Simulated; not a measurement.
# La2Rh4, PBE: a self-consistent calculation at fixed positions

Program: an electronic-structure code (development build), plane waves with its own PAW datasets. The cell is a known structure type with other elements put in, then strained and with its atoms displaced. It was generated, and needn't be a real material.

## Input

Lengths are in Å, energies in eV and positions fractional. Keys for the starting density, mixing and convergence are left out.

```yaml
crystal:
  lattice:
    - [-0.113903, 3.947359, 4.004289]
    - [3.730509, -0.008027, 3.898413]
    - [3.767289, 3.878263, -0.044807]
  atoms:
    - { symbol: La, position: [0.017096, 0.997836, 0.982305] }
    - { symbol: La, position: [0.260535, 0.251442, 0.256404] }
    - { symbol: Rh, position: [0.618398, 0.638372, 0.634148] }
    - { symbol: Rh, position: [0.120188, 0.638737, 0.633222] }
    - { symbol: Rh, position: [0.619584, 0.640723, 0.11427] }
    - { symbol: Rh, position: [0.663467, 0.088688, 0.61809] }
kpoints:
  mp_grid: { grid: [4, 4, 4], shift: [0.0, 0.0, 0.0] }
magnetization:
  spin_polarized: false
scf:
  occupations: { method: fermi_dirac }
  lower_state_search: "off"
hamiltonian:
  pseudopotentials: { kind: paw }
  xc: pbe
basis:
  ecutwfc: 420
```

## Result

- Free energy: -38115.2869 eV per cell, -6352.5478 eV per atom (its zero depends on the PAW datasets)
- Energy extrapolated to zero smearing: -38115.2078 eV per cell
- Valence electrons: 90
- k-points at the start of the run: 36
- Spin: not polarised

Electrons near each atom are the smooth valence density's integral over a sphere (radii in Å: La 1.40, Rh 1.40). The spheres may overlap, only waves up to 11 Å⁻¹ are summed, and the values aren't ionic charges.

| Atom | Electrons |
|---|---|
| La 1 | 8.33 |
| La 2 | 8.31 |
| Rh 3 | 16.29 |
| Rh 4 | 16.28 |
| Rh 5 | 16.26 |
| Rh 6 | 16.32 |

Long-wave Fourier components of the smooth valence density, as the integral over the cell of the density times exp(-iG·r), in electrons:

| h k l | d, Å | Re | Im |
|---|---|---|---|
| 1 0 0 | 4.611 | -11.0 | 13.6 |
| 0 0 1 | 4.504 | -11.7 | 14.7 |
| 0 1 0 | 4.448 | -8.08 | 17.7 |
| 1 1 1 | 4.433 | -11.6 | -12.8 |
| 1 1 0 | 3.971 | -0.47 | -0.09 |
| 1 0 1 | 3.916 | -3.71 | 0.85 |
| 0 1 1 | 3.803 | -6.55 | 0.76 |
| 2 1 1 | 2.809 | 6.72 | -1.33 |
| 1 0 -1 | 2.801 | 6.41 | -3.19 |
| 0 1 -1 | 2.768 | 7.04 | -1.01 |
| 1 -1 0 | 2.755 | 7.64 | 5.30 |
| 1 1 2 | 2.702 | 6.34 | -0.07 |
| 1 2 1 | 2.695 | 6.62 | -3.80 |
| 2 1 0 | 2.423 | 14.1 | 15.7 |

This state isn't known to be the ground state.
